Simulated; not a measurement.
# O7Mg2P2, a composed functional: a self-consistent calculation at fixed positions

Program: an electronic-structure code (development build), plane waves with its own PAW datasets. The cell is strained, with displaced atoms. It was generated, and needn't be a real material.

## Input

Lengths are in Å, energies in eV and positions fractional. Keys for the starting density, mixing and convergence are left out.

```yaml
crystal:
  lattice:
    - [3.229943, 4.292153, -0.117598]
    - [3.147645, -4.227646, 0.047271]
    - [1.125579, 0.098009, -4.357314]
  atoms:
    - { symbol: O, position: [0.005597, 0.997934, 0.005966] }
    - { symbol: O, position: [0.408076, 0.078782, 0.274566] }
    - { symbol: O, position: [0.927165, 0.612501, 0.699779] }
    - { symbol: O, position: [0.642209, 0.964782, 0.71758] }
    - { symbol: O, position: [0.065773, 0.381269, 0.306546] }
    - { symbol: Mg, position: [0.317232, 0.705329, 0.495766] }
    - { symbol: Mg, position: [0.686147, 0.287915, 0.494758] }
    - { symbol: P, position: [0.213909, 0.223577, 0.133473] }
    - { symbol: P, position: [0.783662, 0.783913, 0.896178] }
    - { symbol: O, position: [0.405154, 0.398205, 0.786287] }
    - { symbol: O, position: [0.593586, 0.596103, 0.259216] }
kpoints:
  mp_grid: { grid: [4, 4, 4], shift: [0.0, 0.5, 0.0] }
magnetization:
  spin_polarized: false
scf:
  occupations: { method: fermi_dirac }
  lower_state_search: "off"
hamiltonian:
  pseudopotentials: { kind: paw }
  xc: { exchange: rpbe, correlation: none }
basis:
  ecutwfc: 420
```

## Result

- Free energy: -9252.6580 eV per cell, -841.1507 eV per atom (its zero depends on the PAW datasets)
- Energy extrapolated to zero smearing: -9252.6580 eV per cell
- Valence electrons: 72
- k-points at the start of the run: 32
- Spin: not polarised

Electrons near each atom are the smooth valence density's integral over a sphere (radii in Å: O 0.95, Mg 1.40, P 1.39). The spheres may overlap, only waves up to 11 Å⁻¹ are summed, and the values aren't ionic charges.

| Atom | Electrons |
|---|---|
| O 1 | 6.03 |
| O 2 | 5.88 |
| O 3 | 5.88 |
| O 4 | 5.91 |
| O 5 | 6.00 |
| Mg 6 | 9.66 |
| Mg 7 | 10.10 |
| P 8 | 8.42 |
| P 9 | 7.94 |
| O 10 | 5.83 |
| O 11 | 5.81 |

Long-wave Fourier components of the smooth valence density, as its integral over the cell times exp(-iG·r), in electrons:

| h k l | d, Å | Re | Im |
|---|---|---|---|
| 1 0 0 | 5.011 | -7.29 | 1.39 |
| 0 1 0 | 4.968 | -4.74 | -1.80 |
| 0 0 1 | 4.342 | -11.5 | -1.09 |
| 1 -1 0 | 4.257 | -0.58 | 0.24 |
| 1 0 1 | 3.746 | 1.53 | -0.05 |
| 0 1 1 | 3.623 | 2.83 | 0.25 |
| 1 -1 1 | 3.101 | 21.0 | -0.93 |
| 1 1 0 | 3.079 | 1.97 | 2.32 |
| 0 1 -1 | 3.002 | 14.1 | -0.58 |
| 1 -1 -1 | 2.982 | 20.0 | -0.94 |
| 1 0 -1 | 2.956 | 14.7 | -2.11 |
| 1 1 1 | 2.892 | -21.3 | 0.93 |
| 2 -1 0 | 2.586 | 7.54 | -0.36 |
| 1 -2 0 | 2.568 | 4.94 | -0.70 |

This state isn't known to be the ground state.
